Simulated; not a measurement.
# ZnI2, HSE06: a self-consistent calculation at fixed positions

Program: an electronic-structure code (development build), plane waves with its own PAW datasets. The cell matches entry 9009137 of the Crystallography Open Database, at 1.038 times its volume per atom.

## Input

Lengths are in Å, energies in eV and positions fractional. Keys for the starting density, mixing and convergence are left out.

```yaml
crystal:
  lattice:
    - [4.303124, 0.0, 0.0]
    - [-2.151562, 3.726616, 0.0]
    - [-2.151562, 1.242205, 7.256251]
  atoms:
    - { symbol: Zn, position: [0.0, 0.0, 0.0] }
    - { symbol: I, position: [0.25, 0.75, 0.75] }
    - { symbol: I, position: [0.75, 0.25, 0.25] }
kpoints:
  mp_grid: { grid: [3, 3, 2], shift: [0, 0, 0] }
magnetization:
  spin_polarized: false
scf:
  occupations: { method: gaussian, width: 0.0396 }
hamiltonian:
  pseudopotentials: { kind: paw }
  xc: hse06
basis:
  ecutwfc: 420
```

## Result

The hybrid ran on the mesh above. Its free energy and density were then corrected to a 5×5×3 mesh, by adding the change that a PBE run showed between the two meshes.

- Free energy: -18355.3659 eV per cell, -6118.4553 eV per atom (its zero depends on the PAW datasets)
- Valence electrons: 46
- k-points at the start of the run: 8
- Spin: not polarised

Electrons near each atom are the smooth valence density's integral over a sphere (radii in Å: Zn 1.40, I 1.40). The spheres may overlap, only waves up to 11 Å⁻¹ are summed, and the values aren't ionic charges.

| Atom | Electrons |
|---|---|
| Zn 1 | 10.63 |
| I 2 | 15.04 |
| I 3 | 15.04 |

Long-wave Fourier components of the smooth valence density, as the integral over the cell of the density times exp(-iG·r), in electrons:

| h k l | d, Å | Re | Im |
|---|---|---|---|
| 0 0 1 | 7.256 | 11.0 | 0.00 |
| 0 1 0 | 3.673 | 9.14 | 0.00 |
| 1 -1 -1 | 3.673 | 9.13 | 0.00 |
| 1 0 0 | 3.673 | 9.14 | 0.00 |
| 0 0 2 | 3.628 | -14.2 | 0.00 |
| 0 1 1 | 3.526 | -13.9 | 0.00 |
| 1 -1 0 | 3.526 | -13.9 | 0.00 |
| 1 0 -1 | 3.526 | -13.9 | 0.00 |
| 0 1 -1 | 3.075 | 29.0 | 0.00 |
| 1 -1 -2 | 3.075 | 29.0 | 0.00 |
| 1 0 1 | 3.075 | 29.0 | 0.00 |
| 0 1 2 | 2.831 | 8.01 | 0.00 |
| 1 0 -2 | 2.831 | 8.01 | 0.00 |
| 1 -1 1 | 2.831 | 8.01 | 0.00 |

This state isn't known to be the ground state.
